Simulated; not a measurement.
# NpN2, r2SCAN with spin-orbit coupling: a self-consistent calculation at fixed positions

Program: an electronic-structure code (development build), plane waves with its own PAW datasets. The cell matches entry 4117452 of the Crystallography Open Database, at 1.020 times its volume per atom.

## Input

Lengths are in Å, energies in eV and positions fractional. Keys for the starting density, mixing and convergence are left out.

```yaml
crystal:
  lattice:
    - [0.0, 2.679734, 2.679734]
    - [2.679734, 0.0, 2.679734]
    - [2.679734, 2.679734, 0.0]
  atoms:
    - { symbol: Np, position: [0.0, 0.0, 0.0] }
    - { symbol: "N", position: [0.25, 0.25, 0.25] }
    - { symbol: "N", position: [0.75, 0.75, 0.75] }
kpoints:
  mp_grid: { grid: [6, 6, 6], shift: [0.0, 0.0, 0.0] }
magnetization:
  noncollinear: true
  spin_orbit: true
scf:
  occupations: { method: fermi_dirac, width: 0.0118 }
hamiltonian:
  pseudopotentials: { kind: paw_fr }
  xc: r2scan
basis:
  ecutwfc: 500
```

## Result

- Free energy: -15316.5366 eV per cell, -5105.5122 eV per atom (its zero depends on the PAW datasets)
- Energy extrapolated to zero smearing: -15316.5360 eV per cell
- Valence electrons: 25
- k-points at the start of the run: 16
- Spin: spinor wavefunctions, with every site's spin moment under 0.01 μB

Electrons near each atom are the smooth valence density's integral over a sphere (radii in Å: Np 1.40, N 1.02). The spheres may overlap, only waves up to 11 Å⁻¹ are summed, and the values aren't ionic charges.

| Atom | Electrons |
|---|---|
| Np 1 | 12.21 |
| N 2 | 4.89 |
| N 3 | 4.89 |

Long-wave Fourier components of the smooth valence density, as the integral over the cell of the density times exp(-iG·r), in electrons:

| h k l | d, Å | Re | Im |
|---|---|---|---|
| 0 0 1 | 3.094 | 6.69 | 0.00 |
| 0 1 0 | 3.094 | 6.69 | 0.00 |
| 1 0 0 | 3.094 | 6.69 | 0.00 |
| 1 1 1 | 3.094 | 6.69 | 0.00 |
| 0 1 1 | 2.680 | -0.92 | 0.00 |
| 1 0 1 | 2.680 | -0.92 | 0.00 |
| 1 1 0 | 2.680 | -0.92 | 0.00 |
| 0 1 -1 | 1.895 | 6.02 | 0.00 |
| 1 0 -1 | 1.895 | 6.02 | 0.00 |
| 1 1 2 | 1.895 | 6.02 | 0.00 |
| 1 2 1 | 1.895 | 6.02 | 0.00 |
| 1 -1 0 | 1.895 | 6.02 | 0.00 |
| 2 1 1 | 1.895 | 6.02 | 0.00 |
| 0 1 2 | 1.616 | 1.15 | 0.00 |

A later search on this cell and these settings reached a lower state, so the state above isn't the ground state. An open f shell has many self-consistent states, and a run often ends in a higher one.
